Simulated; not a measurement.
# N2Cl2H8, PBE: a self-consistent calculation at fixed positions

Program: an electronic-structure code (development build), plane waves with its own PAW datasets. The cell is a known structure type with other elements put in, then strained and with its atoms displaced. It was generated, and needn't be a real material.

## Input

Lengths are in Å, energies in eV and positions fractional. Keys for the starting density, mixing and convergence are left out.

```yaml
crystal:
  lattice:
    - [5.623641, 0.022256, -0.01593]
    - [0.022256, 5.554291, 0.088614]
    - [-0.011309, 0.062909, 3.957765]
  atoms:
    - { symbol: "N", position: [0.99809, 0.999014, 0.998062] }
    - { symbol: "N", position: [0.497899, 0.502188, 0.994731] }
    - { symbol: Cl, position: [0.992054, 0.505344, 0.464645] }
    - { symbol: Cl, position: [0.497669, 0.995014, 0.545112] }
    - { symbol: H, position: [0.990235, 0.148259, 0.146823] }
    - { symbol: H, position: [0.351108, 0.504731, 0.158866] }
    - { symbol: H, position: [0.00081, 0.851476, 0.156138] }
    - { symbol: H, position: [0.654496, 0.502692, 0.144144] }
    - { symbol: H, position: [0.493114, 0.353708, 0.844924] }
    - { symbol: H, position: [0.848721, 0.011987, 0.855114] }
    - { symbol: H, position: [0.506108, 0.646546, 0.851183] }
    - { symbol: H, position: [0.151708, 0.997175, 0.849701] }
kpoints:
  mp_grid: { grid: [3, 3, 5], shift: [0.0, 0.5, 0.5] }
magnetization:
  spin_polarized: false
scf:
  occupations: { method: fermi_dirac }
  lower_state_search: "off"
hamiltonian:
  pseudopotentials: { kind: paw }
  xc: pbe
basis:
  ecutwfc: 420
```

## Result

- Free energy: -3061.0175 eV per cell, -255.0848 eV per atom (its zero depends on the PAW datasets)
- Energy extrapolated to zero smearing: -3061.0175 eV per cell
- Valence electrons: 32
- k-points at the start of the run: 23
- Spin: not polarised

Electrons near each atom are the smooth valence density's integral over a sphere (radii in Å: N 1.02, Cl 1.28, H 0.66). The spheres may overlap, only waves up to 11 Å⁻¹ are summed, and the values aren't ionic charges.

| Atom | Electrons |
|---|---|
| N 1 | 5.67 |
| N 2 | 5.66 |
| Cl 3 | 6.21 |
| Cl 4 | 6.21 |
| H 5 | 0.91 |
| H 6 | 0.87 |
| H 7 | 0.95 |
| H 8 | 0.87 |
| H 9 | 0.91 |
| H 10 | 0.95 |
| H 11 | 1.04 |
| H 12 | 0.88 |

Long-wave Fourier components of the smooth valence density, as its integral over the cell times exp(-iG·r), in electrons:

| h k l | d, Å | Re | Im |
|---|---|---|---|
| 1 0 0 | 5.623 | -0.01 | 0.26 |
| 0 1 0 | 5.552 | -0.01 | 0.47 |
| 1 1 0 | 3.967 | 1.49 | -0.27 |
| 0 0 1 | 3.956 | 1.78 | 0.46 |
| 1 -1 0 | 3.935 | 1.45 | -0.14 |
| 0 1 1 | 3.272 | 0.13 | 2.45 |
| 1 0 -1 | 3.245 | -0.12 | 2.78 |
| 1 0 1 | 3.227 | 0.05 | -2.90 |
| 0 1 -1 | 3.174 | 0.02 | -2.72 |
| 1 -1 -1 | 2.828 | 14.4 | 0.38 |
| 1 1 1 | 2.828 | 14.4 | 0.13 |
| 2 0 0 | 2.812 | 14.4 | 0.65 |
| 0 2 0 | 2.776 | 14.2 | -0.18 |
| 1 1 -1 | 2.776 | 13.9 | 0.23 |

This state isn't known to be the ground state.
